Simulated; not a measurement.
# K2OsCl6, PBE: a self-consistent calculation at fixed positions

Program: an electronic-structure code (development build), plane waves with its own PAW datasets. The cell matches entry 1011311 of the Crystallography Open Database, at 0.975 times its volume per atom.

## Input

Lengths are in Å, energies in eV and positions fractional. Keys for the starting density, mixing and convergence are left out.

```yaml
crystal:
  lattice:
    - [0.0, 4.823226, 4.823226]
    - [4.823226, 0.0, 4.823226]
    - [4.823226, 4.823226, 0.0]
  atoms:
    - { symbol: K, position: [0.25, 0.25, 0.25] }
    - { symbol: K, position: [0.75, 0.75, 0.75] }
    - { symbol: Os, position: [0.0, 0.0, 0.0] }
    - { symbol: Cl, position: [0.757, 0.243, 0.243] }
    - { symbol: Cl, position: [0.243, 0.757, 0.243] }
    - { symbol: Cl, position: [0.243, 0.757, 0.757] }
    - { symbol: Cl, position: [0.757, 0.243, 0.757] }
    - { symbol: Cl, position: [0.243, 0.243, 0.757] }
    - { symbol: Cl, position: [0.757, 0.757, 0.243] }
kpoints:
  mp_grid: { grid: [3, 3, 3], shift: [0.0, 0.0, 0.0] }
magnetization:
  spin_polarized: false
scf:
  occupations: { method: fermi_dirac }
  lower_state_search: "off"
hamiltonian:
  pseudopotentials: { kind: paw }
  xc: pbe
basis:
  ecutwfc: 420
```

## Result

- Free energy: -20947.4081 eV per cell, -2327.4898 eV per atom (its zero depends on the PAW datasets)
- Energy extrapolated to zero smearing: -20947.2759 eV per cell
- Valence electrons: 76
- k-points at the start of the run: 4
- Spin: not polarised

Electrons near each atom are the smooth valence density's integral over a sphere (radii in Å: K 1.40, Os 1.40, Cl 1.28). The spheres may overlap, only waves up to 11 Å⁻¹ are summed, and the values aren't ionic charges.

| Atom | Electrons |
|---|---|
| K 1 | 7.80 |
| K 2 | 7.80 |
| Os 3 | 14.88 |
| Cl 4 | 6.25 |
| Cl 5 | 6.25 |
| Cl 6 | 6.25 |
| Cl 7 | 6.25 |
| Cl 8 | 6.25 |
| Cl 9 | 6.25 |

Long-wave Fourier components of the smooth valence density, as its integral over the cell times exp(-iG·r), in electrons:

| h k l | d, Å | Re | Im |
|---|---|---|---|
| 0 0 1 | 5.569 | 14.7 | 0.00 |
| 0 1 0 | 5.569 | 14.7 | 0.00 |
| 1 0 0 | 5.569 | 14.7 | 0.00 |
| 1 1 1 | 5.569 | 14.7 | 0.00 |
| 0 1 1 | 4.823 | 9.57 | 0.00 |
| 1 0 1 | 4.823 | 9.57 | 0.00 |
| 1 1 0 | 4.823 | 9.57 | 0.00 |
| 1 2 1 | 3.410 | 13.0 | 0.00 |
| 2 1 1 | 3.410 | 13.0 | 0.00 |
| 0 1 -1 | 3.410 | 13.0 | 0.00 |
| 1 0 -1 | 3.410 | 13.0 | 0.00 |
| 1 1 2 | 3.410 | 13.0 | 0.00 |
| 1 -1 0 | 3.410 | 13.0 | 0.00 |
| 1 1 -1 | 2.909 | 8.41 | 0.00 |

This state isn't known to be the ground state.
